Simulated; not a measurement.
# Li2Br2, r2SCAN: a self-consistent calculation at fixed positions

Program: an electronic-structure code (development build), plane waves with its own PAW datasets. The cell is disordered. It was generated, and needn't be a real material.

## Input

Lengths are in Å, energies in eV and positions fractional. Keys for the starting density, mixing and convergence are left out.

```yaml
crystal:
  lattice:
    - [4.753994, -0.78876, 0.292598]
    - [-0.889875, 4.345836, -0.844483]
    - [0.571152, -0.602097, 4.68195]
  atoms:
    - { symbol: Li, position: [0.38364, 0.957682, 0.744482] }
    - { symbol: Li, position: [0.765042, 0.639132, 0.858614] }
    - { symbol: Br, position: [0.186622, 0.536286, 0.153135] }
    - { symbol: Br, position: [0.96254, 0.052701, 0.451965] }
kpoints:
  mp_grid: { grid: [4, 5, 4], shift: [0.0, 0.0, 0.5] }
magnetization:
  spin_polarized: false
scf:
  occupations: { method: fermi_dirac, width: 0.0123 }
  lower_state_search: "off"
hamiltonian:
  pseudopotentials: { kind: paw }
  xc: r2scan
basis:
  ecutwfc: 500
```

## Result

- Free energy: -5999.6526 eV per cell, -1499.9131 eV per atom (its zero depends on the PAW datasets)
- Energy extrapolated to zero smearing: -5999.6526 eV per cell
- Valence electrons: 20
- k-points at the start of the run: 40
- Spin: not polarised

Electrons near each atom are the smooth valence density's integral over a sphere (radii in Å: Li 1.40, Br 1.40). The spheres may overlap, only waves up to 11 Å⁻¹ are summed, and the values aren't ionic charges.

| Atom | Electrons |
|---|---|
| Li 1 | 2.36 |
| Li 2 | 2.36 |
| Br 3 | 6.17 |
| Br 4 | 6.17 |

Long-wave Fourier components of the smooth valence density, as the integral over the cell of the density times exp(-iG·r), in electrons:

| h k l | d, Å | Re | Im |
|---|---|---|---|
| 1 0 0 | 4.481 | 5.11 | -2.59 |
| 0 0 1 | 4.471 | -0.55 | -1.51 |
| 0 1 0 | 4.037 | 0.55 | 1.70 |
| 1 -1 0 | 3.636 | 0.65 | 3.09 |
| 0 1 -1 | 3.533 | -5.14 | -0.29 |
| 1 -1 1 | 3.421 | 1.64 | -0.82 |
| 1 0 1 | 3.318 | -4.81 | -4.68 |
| 1 0 -1 | 3.032 | 0.25 | 1.71 |
| 0 1 1 | 2.648 | -5.24 | 3.72 |
| 1 1 0 | 2.611 | -0.55 | -0.47 |
| 1 -1 -1 | 2.455 | -4.31 | -0.63 |
| 1 1 -1 | 2.395 | -5.88 | 2.72 |
| 2 -1 0 | 2.297 | 3.52 | 4.69 |
| 2 -1 1 | 2.292 | -0.73 | 0.95 |

This state isn't known to be the ground state.
